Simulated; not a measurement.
# I2O6Li2, r2SCAN: a self-consistent calculation at fixed positions

Program: an electronic-structure code (development build), plane waves with its own PAW datasets. The cell is a crystal's, with a point defect. It was generated, and needn't be a real material. It carries a charge of -2 e.

## Input

Lengths are in Å, energies in eV and positions fractional. Keys for the starting density, mixing and convergence are left out.

```yaml
crystal:
  lattice:
    - [2.620588, 4.804652, 0.032935]
    - [-2.92726, 4.98171, -0.065001]
    - [0.092454, -0.017477, 5.263893]
  atoms:
    - { symbol: I, position: [0.345404, 0.324938, 0.245341] }
    - { symbol: O, position: [0.667541, 0.652969, 0.753252] }
    - { symbol: O, position: [0.35875, 0.693978, 0.995232] }
    - { symbol: I, position: [0.345754, 0.984065, 0.508585] }
    - { symbol: O, position: [0.993246, 0.322938, 0.971849] }
    - { symbol: O, position: [0.697768, 0.282202, 0.522581] }
    - { symbol: O, position: [0.63082, 0.018132, 0.034077] }
    - { symbol: O, position: [0.003809, 0.665223, 0.524619] }
    - { symbol: Li, position: [0.016153, 0.977657, 0.260381] }
    - { symbol: Li, position: [0.989953, 0.975495, 0.755991] }
kpoints:
  mp_grid: { grid: [4, 4, 4], shift: [0.5, 0.0, 0.5] }
magnetization:
  spin_polarized: false
scf:
  occupations: { method: fermi_dirac, width: 0.0129 }
  lower_state_search: "off"
hamiltonian:
  pseudopotentials: { kind: paw }
  xc: r2scan
total_charge: -2
basis:
  ecutwfc: 500
```

## Result

- Free energy: -18846.6308 eV per cell, -1884.6631 eV per atom (its zero depends on the PAW datasets)
- Energy extrapolated to zero smearing: -18846.6301 eV per cell
- Valence electrons: 78
- k-points at the start of the run: 32
- Spin: not polarised

Electrons near each atom are the smooth valence density's integral over a sphere (radii in Å: I 1.40, O 0.95, Li 1.40). The spheres may overlap, only waves up to 11 Å⁻¹ are summed, and the values aren't ionic charges.

| Atom | Electrons |
|---|---|
| I 1 | 15.23 |
| O 2 | 5.27 |
| O 3 | 5.44 |
| I 4 | 15.44 |
| O 5 | 5.44 |
| O 6 | 5.51 |
| O 7 | 5.65 |
| O 8 | 5.50 |
| Li 9 | 3.27 |
| Li 10 | 3.25 |

Long-wave Fourier components of the smooth valence density, as the integral over the cell of the density times exp(-iG·r), in electrons:

| h k l | d, Å | Re | Im |
|---|---|---|---|
| 0 0 1 | 5.261 | -8.06 | -5.91 |
| 0 1 0 | 4.953 | 6.23 | -6.59 |
| 1 1 0 | 4.886 | -8.11 | -1.32 |
| 1 0 0 | 4.692 | -10.9 | -12.2 |
| 0 1 -1 | 3.669 | 6.14 | -2.03 |
| 1 1 -1 | 3.589 | -12.6 | -0.58 |
| 1 1 1 | 3.571 | 17.6 | 6.99 |
| 1 0 1 | 3.550 | -11.6 | 10.4 |
| 0 1 1 | 3.547 | -20.5 | -0.06 |
| 1 0 -1 | 3.455 | 13.8 | -1.01 |
| 1 2 0 | 2.888 | 5.73 | -3.77 |
| 1 -1 0 | 2.768 | -2.63 | -5.07 |
| 2 1 0 | 2.733 | 2.70 | 5.32 |
| 0 0 2 | 2.631 | 12.0 | -3.30 |

This state isn't known to be the ground state.
